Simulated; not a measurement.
# Sn3Sr2Cu2, a composed functional: a self-consistent calculation at fixed positions

Program: an electronic-structure code (development build), plane waves with its own PAW datasets. The cell is a crystal's, with a point defect. It was generated, and needn't be a real material.

## Input

Lengths are in Å, energies in eV and positions fractional. Keys for the starting density, mixing and convergence are left out.

```yaml
crystal:
  lattice:
    - [4.603053, -0.000278, 0.058262]
    - [2.302121, -9.862545, -0.077008]
    - [-0.057624, -0.049079, -4.740712]
  atoms:
    - { symbol: Sn, position: [0.039458, 0.900081, 0.77839] }
    - { symbol: Sr, position: [0.34703, 0.210439, 0.714531] }
    - { symbol: Sr, position: [0.599458, 0.780375, 0.293984] }
    - { symbol: Sn, position: [0.724582, 0.481537, 0.756292] }
    - { symbol: Sn, position: [0.278554, 0.51724, 0.244814] }
    - { symbol: Cu, position: [0.151459, 0.643208, 0.705901] }
    - { symbol: Cu, position: [0.802374, 0.366711, 0.25376] }
kpoints:
  mp_grid: { grid: [4, 2, 4], shift: [0.0, 0.5, 0.0] }
magnetization:
  spin_polarized: false
scf:
  occupations: { method: methfessel_paxton, width: 0.0364 }
  lower_state_search: "off"
hamiltonian:
  pseudopotentials: { kind: paw }
  xc: { exchange: r2scan, correlation: pbe }
basis:
  ecutwfc: 500
```

## Result

- Free energy: -38486.5020 eV per cell, -5498.0717 eV per atom (its zero depends on the PAW datasets)
- Energy extrapolated to zero smearing: -38486.5017 eV per cell
- Valence electrons: 100
- k-points at the start of the run: 16
- Spin: not polarised

Electrons near each atom are the smooth valence density's integral over a sphere (radii in Å: Sn 1.40, Sr 1.40, Cu 1.40). The spheres may overlap, only waves up to 11 Å⁻¹ are summed, and the values aren't ionic charges.

| Atom | Electrons |
|---|---|
| Sn 1 | 12.18 |
| Sr 2 | 7.92 |
| Sr 3 | 7.98 |
| Sn 4 | 12.30 |
| Sn 5 | 12.31 |
| Cu 6 | 18.56 |
| Cu 7 | 18.48 |

Long-wave Fourier components of the smooth valence density, as its integral over the cell times exp(-iG·r), in electrons:

| h k l | d, Å | Re | Im |
|---|---|---|---|
| 0 1 0 | 9.861 | -35.4 | 8.59 |
| 0 2 0 | 4.930 | 6.91 | 10.6 |
| 0 0 1 | 4.739 | -5.69 | 10.3 |
| 1 1 0 | 4.482 | 17.8 | 3.16 |
| 1 0 0 | 4.481 | 12.9 | -1.85 |
| 0 1 1 | 4.307 | -13.2 | 7.42 |
| 0 1 -1 | 4.236 | 19.6 | -12.4 |
| 1 2 0 | 3.771 | -28.7 | 6.45 |
| 1 -1 0 | 3.769 | -17.0 | -11.9 |
| 0 2 1 | 3.453 | 26.2 | 6.53 |
| 0 2 -1 | 3.381 | -17.0 | 4.16 |
| 1 0 -1 | 3.304 | -17.3 | -10.4 |
| 1 1 -1 | 3.288 | 20.9 | -6.04 |
| 0 3 0 | 3.287 | 0.87 | 5.03 |

This state isn't known to be the ground state.
